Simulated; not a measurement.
# TiS2Li, a composed functional: a self-consistent calculation at fixed positions

Program: an electronic-structure code (development build), plane waves with its own PAW datasets. The cell matches entry 1508368 of the Crystallography Open Database, at 0.995 times its volume per atom.

## Input

Lengths are in Å, energies in eV and positions fractional. Keys for the starting density, mixing and convergence are left out.

```yaml
crystal:
  lattice:
    - [3.40175751, 0.0, 0.0]
    - [-1.70087875, 2.94601044, 0.0]
    - [0.0, 0.0, 5.68862815]
  atoms:
    - { symbol: Ti, position: [0.0, 0.0, 0.0], spin: 1.0 }
    - { symbol: S, position: [0.3333, 0.6667, 0.25], spin: 0.0 }
    - { symbol: S, position: [0.6667, 0.3333, 0.75], spin: 0.0 }
    - { symbol: Li, position: [0.0, 0.0, 0.5], spin: 0.0 }
kpoints:
  mp_grid: { grid: [6, 6, 3], shift: [0, 0, 0] }
magnetization:
  spin_polarized: true
scf:
  occupations: { method: gaussian, width: 0.0285 }
hamiltonian:
  pseudopotentials: { kind: paw }
  xc: { exchange: pbesol, correlation: pbesol, exx: { coeff: 0.115 } }
basis:
  ecutwfc: 420
```

## Result

- Free energy: -4461.3286 eV per cell, -1115.3322 eV per atom (its zero depends on the PAW datasets)
- Energy extrapolated to zero smearing: -4461.3285 eV per cell
- Valence electrons: 27
- k-points at the start of the run: 34
- Spin: collinear
- Total spin moment of the cell: about 0.5 μB

Electrons near each atom are the smooth valence density's integral over a sphere (radii in Å: Ti 1.40, S 1.32, Li 1.40). The spheres may overlap, only waves up to 11 Å⁻¹ are summed, and the values aren't ionic charges. The spin moments are the program's own, from other spheres that don't overlap.

| Atom | Electrons | Spin moment, μB |
|---|---|---|
| Ti 1 | 11.18 | 0.36 |
| S 2 | 5.54 | -0.01 |
| S 3 | 5.54 | -0.01 |
| Li 4 | 3.26 | 0.01 |

Long-wave Fourier components of the smooth valence density, as its integral over the cell times exp(-iG·r), in electrons:

| h k l | d, Å | Re | Im |
|---|---|---|---|
| 0 0 1 | 5.689 | 7.63 | 0.00 |
| 0 1 0 | 2.946 | 6.45 | 0.00 |
| 1 0 0 | 2.946 | 6.45 | 0.00 |
| 1 -1 0 | 2.946 | 6.45 | 0.00 |
| 0 0 2 | 2.844 | 3.86 | 0.00 |
| 0 1 1 | 2.616 | 8.18 | 0.00 |
| 0 1 -1 | 2.616 | 1.22 | 0.00 |
| 1 0 1 | 2.616 | 1.22 | 0.00 |
| 1 0 -1 | 2.616 | 8.18 | 0.00 |
| 1 -1 1 | 2.616 | 8.17 | 0.00 |
| 1 -1 -1 | 2.616 | 1.21 | 0.00 |
| 0 1 2 | 2.046 | 7.33 | 0.00 |
| 0 1 -2 | 2.046 | 7.25 | 0.00 |
| 1 0 2 | 2.046 | 7.25 | 0.00 |

This state isn't known to be the ground state.
